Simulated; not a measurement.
# CuNa15F16, r2SCAN: a self-consistent calculation at fixed positions

Program: an electronic-structure code (development build), plane waves with its own PAW datasets. The cell is a crystal's, with a point defect. It was generated, and needn't be a real material.

## Input

Lengths are in Å, energies in eV and positions fractional. Keys for the starting density, mixing and convergence are left out.

```yaml
crystal:
  lattice:
    - [-4.59731767, 4.59731767, 4.59731767]
    - [4.59731767, -4.59731767, 4.59731767]
    - [4.59731767, 4.59731767, -4.59731767]
  atoms:
    - { symbol: Cu, position: [0.0, 0.0, 0.0], spin: 1.0 }
    - { symbol: Na, position: [0.0, 0.25, 0.75] }
    - { symbol: Na, position: [0.0, 0.5, 0.5] }
    - { symbol: Na, position: [0.0, 0.75, 0.25] }
    - { symbol: Na, position: [0.25, 0.0, 0.75] }
    - { symbol: Na, position: [0.25, 0.25, 0.5] }
    - { symbol: Na, position: [0.25, 0.5, 0.25] }
    - { symbol: Na, position: [0.25, 0.75, 0.0] }
    - { symbol: Na, position: [0.5, 0.0, 0.5] }
    - { symbol: Na, position: [0.5, 0.25, 0.25] }
    - { symbol: Na, position: [0.5, 0.5, 0.0] }
    - { symbol: Na, position: [0.5, 0.75, 0.75] }
    - { symbol: Na, position: [0.75, 0.0, 0.25] }
    - { symbol: Na, position: [0.75, 0.25, 0.0] }
    - { symbol: Na, position: [0.75, 0.5, 0.75] }
    - { symbol: Na, position: [0.75, 0.75, 0.5] }
    - { symbol: F, position: [0.5, 0.5, 0.5] }
    - { symbol: F, position: [0.5, 0.75, 0.25] }
    - { symbol: F, position: [0.5, 0.0, 0.0] }
    - { symbol: F, position: [0.5, 0.25, 0.75] }
    - { symbol: F, position: [0.75, 0.5, 0.25] }
    - { symbol: F, position: [0.752203176, 0.752203176, 0.0] }
    - { symbol: F, position: [0.752203176, 0.0, 0.752203176] }
    - { symbol: F, position: [0.75, 0.25, 0.5] }
    - { symbol: F, position: [0.0, 0.5, 0.0] }
    - { symbol: F, position: [0.0, 0.752203176, 0.752203176] }
    - { symbol: F, position: [0.0, 0.0, 0.5] }
    - { symbol: F, position: [0.0, 0.247796824, 0.247796824] }
    - { symbol: F, position: [0.25, 0.5, 0.75] }
    - { symbol: F, position: [0.25, 0.75, 0.5] }
    - { symbol: F, position: [0.247796824, 0.0, 0.247796824] }
    - { symbol: F, position: [0.247796824, 0.247796824, 0.0] }
kpoints:
  mp_grid: { grid: [3, 3, 3], shift: [0.5, 0.5, 0.5] }
magnetization:
  spin_polarized: true
scf:
  occupations: { method: gaussian, width: 0.0159 }
hamiltonian:
  pseudopotentials: { kind: paw }
  xc: r2scan
basis:
  ecutwfc: 500
total_charge: 1
```

## Result

- Free energy: -41964.0921 eV per cell, -1311.3779 eV per atom (its zero depends on the PAW datasets)
- Energy extrapolated to zero smearing: -41964.0881 eV per cell
- Valence electrons: 265
- k-points at the start of the run: 4
- Spin: collinear

Electrons near each atom are the smooth valence density's integral over a sphere (radii in Å: Cu 1.40, Na 1.40, F 0.96). The spheres may overlap, only waves up to 11 Å⁻¹ are summed, and the values aren't ionic charges. The spin moments are the program's own, from other spheres that don't overlap.

| Atom | Electrons | Spin moment, μB |
|---|---|---|
| Cu 1 | 17.76 | 0.73 |
| Na 2 | 8.47 | 0.00 |
| Na 3 | 8.42 | 0.00 |
| Na 4 | 8.47 | 0.00 |
| Na 5 | 8.47 | 0.00 |
| Na 6 | 8.47 | 0.00 |
| Na 7 | 8.47 | 0.00 |
| Na 8 | 8.47 | 0.00 |
| Na 9 | 8.42 | 0.00 |
| Na 10 | 8.47 | 0.00 |
| Na 11 | 8.42 | 0.00 |
| Na 12 | 8.47 | 0.00 |
| Na 13 | 8.47 | 0.00 |
| Na 14 | 8.47 | 0.00 |
| Na 15 | 8.47 | 0.00 |
| Na 16 | 8.47 | 0.00 |
| F 17 | 6.75 | 0.00 |
| F 18 | 6.75 | 0.00 |
| F 19 | 6.75 | 0.00 |
| F 20 | 6.75 | 0.00 |
| F 21 | 6.75 | 0.00 |
| F 22 | 6.71 | 0.05 |
| F 23 | 6.71 | 0.05 |
| F 24 | 6.75 | 0.00 |
| F 25 | 6.75 | 0.00 |
| F 26 | 6.71 | 0.05 |
| F 27 | 6.75 | 0.00 |
| F 28 | 6.71 | 0.05 |
| F 29 | 6.75 | 0.00 |
| F 30 | 6.75 | 0.00 |
| F 31 | 6.71 | 0.05 |
| F 32 | 6.71 | 0.05 |

Long-wave Fourier components of the smooth valence density, as its integral over the cell times exp(-iG·r), in electrons:

| h k l | d, Å | Re | Im |
|---|---|---|---|
| 0 0 1 | 6.502 | 9.56 | 0.00 |
| 0 1 0 | 6.502 | 9.56 | 0.00 |
| 0 1 -1 | 6.502 | 9.56 | 0.00 |
| 1 0 0 | 6.502 | 9.56 | 0.00 |
| 1 0 -1 | 6.502 | 9.56 | 0.00 |
| 1 -1 0 | 6.502 | 9.56 | 0.00 |
| 1 1 -1 | 4.597 | 8.60 | 0.00 |
| 1 -1 1 | 4.597 | 8.60 | 0.00 |
| 1 -1 -1 | 4.597 | 8.60 | 0.00 |
| 0 1 1 | 3.754 | 8.82 | 0.00 |
| 0 1 -2 | 3.754 | 8.82 | 0.00 |
| 0 2 -1 | 3.754 | 8.82 | 0.00 |
| 1 0 1 | 3.754 | 8.82 | 0.00 |
| 1 0 -2 | 3.754 | 8.82 | 0.00 |

A later search on this cell and these settings reached a state 3.4 meV per atom lower, so the state above isn't the ground state.
